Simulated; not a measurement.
# N5P3, r2SCAN: a self-consistent calculation at fixed positions

Program: an electronic-structure code (development build), plane waves with its own PAW datasets. The cell matches entry 1531676 of the Crystallography Open Database, at 1.024 times its volume per atom.

## Input

Lengths are in Å, energies in eV and positions fractional. Keys for the starting density, mixing and convergence are left out.

```yaml
crystal:
  lattice:
    - [0.0, 2.633435, 0.0]
    - [0.0, 0.0, 4.434509]
    - [6.486086, 1.316718, -2.217255]
  atoms:
    - { symbol: "N", position: [0.1047, 0.9721, 0.7906] }
    - { symbol: "N", position: [0.8953, 0.1815, 0.2094] }
    - { symbol: "N", position: [0.5, 0.515, 0.0] }
    - { symbol: P, position: [0.6809, 0.7771, 0.6382] }
    - { symbol: P, position: [0.3191, 0.1389, 0.3618] }
    - { symbol: P, position: [0.0, 0.311, 0.0] }
    - { symbol: "N", position: [0.7735, 0.9455, 0.453] }
    - { symbol: "N", position: [0.2265, 0.4925, 0.547] }
kpoints:
  mp_grid: { grid: [7, 4, 3], shift: [0.5, 0.5, 0.5] }
magnetization:
  spin_polarized: false
scf:
  occupations: { method: fermi_dirac }
  lower_state_search: "off"
hamiltonian:
  pseudopotentials: { kind: paw }
  xc: r2scan
basis:
  ecutwfc: 500
```

## Result

- Free energy: -4203.9870 eV per cell, -525.4984 eV per atom (its zero depends on the PAW datasets)
- Energy extrapolated to zero smearing: -4203.9870 eV per cell
- Valence electrons: 40
- k-points at the start of the run: 42
- Spin: not polarised

Electrons near each atom are the smooth valence density's integral over a sphere (radii in Å: N 1.02, P 1.39). The spheres may overlap, only waves up to 11 Å⁻¹ are summed, and the values aren't ionic charges.

| Atom | Electrons |
|---|---|
| N 1 | 5.44 |
| N 2 | 5.44 |
| N 3 | 5.39 |
| P 4 | 7.29 |
| P 5 | 7.29 |
| P 6 | 7.56 |
| N 7 | 5.39 |
| N 8 | 5.39 |

Long-wave Fourier components of the smooth valence density, as its integral over the cell times exp(-iG·r), in electrons:

| h k l | d, Å | Re | Im |
|---|---|---|---|
| 0 0 1 | 6.486 | -3.02 | 0.00 |
| 0 1 0 | 4.196 | 2.51 | -3.30 |
| 0 1 -1 | 4.196 | 2.51 | -3.30 |
| 0 0 2 | 3.243 | 4.58 | 0.00 |
| 0 1 -2 | 3.096 | -9.04 | -3.65 |
| 0 1 1 | 3.096 | -9.04 | -3.65 |
| 1 0 0 | 2.581 | 2.91 | 0.00 |
| 1 0 1 | 2.581 | 2.91 | 0.00 |
| 1 1 0 | 2.264 | 4.79 | 1.62 |
| 1 -1 1 | 2.264 | 4.79 | -1.62 |
| 1 0 2 | 2.249 | -5.03 | 0.00 |
| 1 0 -1 | 2.249 | -5.03 | 0.00 |
| 0 1 -3 | 2.239 | -6.99 | 5.66 |
| 0 1 2 | 2.239 | -6.99 | 5.66 |

This state isn't known to be the ground state.
